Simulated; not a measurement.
# Cs2Cu2Sc2S6, a composed functional: a self-consistent calculation at fixed positions

Program: an electronic-structure code (development build), plane waves with its own PAW datasets. The cell is a known structure type with other elements put in, then strained and with its atoms displaced. It was generated, and needn't be a real material.

## Input

Lengths are in Å, energies in eV and positions fractional. Keys for the starting density, mixing and convergence are left out.

```yaml
crystal:
  lattice:
    - [3.990003, 0.030439, -0.024745]
    - [1.936794, -7.627959, 0.048429]
    - [0.063686, 0.081831, -10.323773]
  atoms:
    - { symbol: Cs, position: [0.719165, 0.535604, 0.774371] }
    - { symbol: Cs, position: [0.198827, 0.506086, 0.255512] }
    - { symbol: Cu, position: [0.387916, 0.093149, 0.742441] }
    - { symbol: Cu, position: [0.524733, 0.918881, 0.228535] }
    - { symbol: Sc, position: [0.037793, 0.991838, 0.031787] }
    - { symbol: Sc, position: [0.034113, 0.003109, 0.497122] }
    - { symbol: S, position: [0.011538, 0.940596, 0.749825] }
    - { symbol: S, position: [0.820727, 0.101585, 0.225401] }
    - { symbol: S, position: [0.353272, 0.254388, 0.956352] }
    - { symbol: S, position: [0.602397, 0.792815, 0.446237] }
    - { symbol: S, position: [0.654088, 0.770916, 0.049237] }
    - { symbol: S, position: [0.453452, 0.234504, 0.534587] }
kpoints:
  mp_grid: { grid: [5, 3, 2], shift: [0.5, 0.0, 0.0] }
magnetization:
  spin_polarized: false
scf:
  occupations: { method: fermi_dirac }
  lower_state_search: "off"
hamiltonian:
  pseudopotentials: { kind: paw }
  xc: { exchange: slater, correlation: lyp }
basis:
  ecutwfc: 420
```

## Result

- Free energy: -33193.8772 eV per cell, -2766.1564 eV per atom (its zero depends on the PAW datasets)
- Energy extrapolated to zero smearing: -33193.7379 eV per cell
- Valence electrons: 114
- k-points at the start of the run: 16
- Spin: not polarised

Electrons near each atom are the smooth valence density's integral over a sphere (radii in Å: Cs 1.40, Cu 1.40, Sc 1.40, S 1.32). The spheres may overlap, only waves up to 11 Å⁻¹ are summed, and the values aren't ionic charges.

| Atom | Electrons |
|---|---|
| Cs 1 | 6.65 |
| Cs 2 | 6.66 |
| Cu 3 | 18.58 |
| Cu 4 | 18.93 |
| Sc 5 | 9.65 |
| Sc 6 | 9.45 |
| S 7 | 5.30 |
| S 8 | 5.49 |
| S 9 | 5.09 |
| S 10 | 5.24 |
| S 11 | 5.35 |
| S 12 | 5.18 |

Long-wave Fourier components of the smooth valence density, as its integral over the cell times exp(-iG·r), in electrons:

| h k l | d, Å | Re | Im |
|---|---|---|---|
| 0 0 1 | 10.322 | 3.19 | -2.95 |
| 0 1 0 | 7.642 | 47.6 | -0.43 |
| 0 1 -1 | 6.189 | -18.2 | 4.47 |
| 0 1 1 | 6.096 | 17.8 | -0.01 |
| 0 0 2 | 5.161 | -21.8 | -7.85 |
| 0 1 -2 | 4.309 | -8.42 | 11.0 |
| 0 1 2 | 4.246 | -7.24 | -10.3 |
| 1 0 0 | 3.874 | -18.4 | -6.74 |
| 1 1 0 | 3.846 | -21.3 | -6.19 |
| 0 2 0 | 3.821 | 27.5 | -1.51 |
| 1 0 1 | 3.646 | 10.5 | 2.98 |
| 1 1 1 | 3.613 | -0.07 | -1.73 |
| 1 0 -1 | 3.609 | -9.66 | -0.96 |
| 0 2 -1 | 3.602 | -23.5 | 4.93 |

This state isn't known to be the ground state.
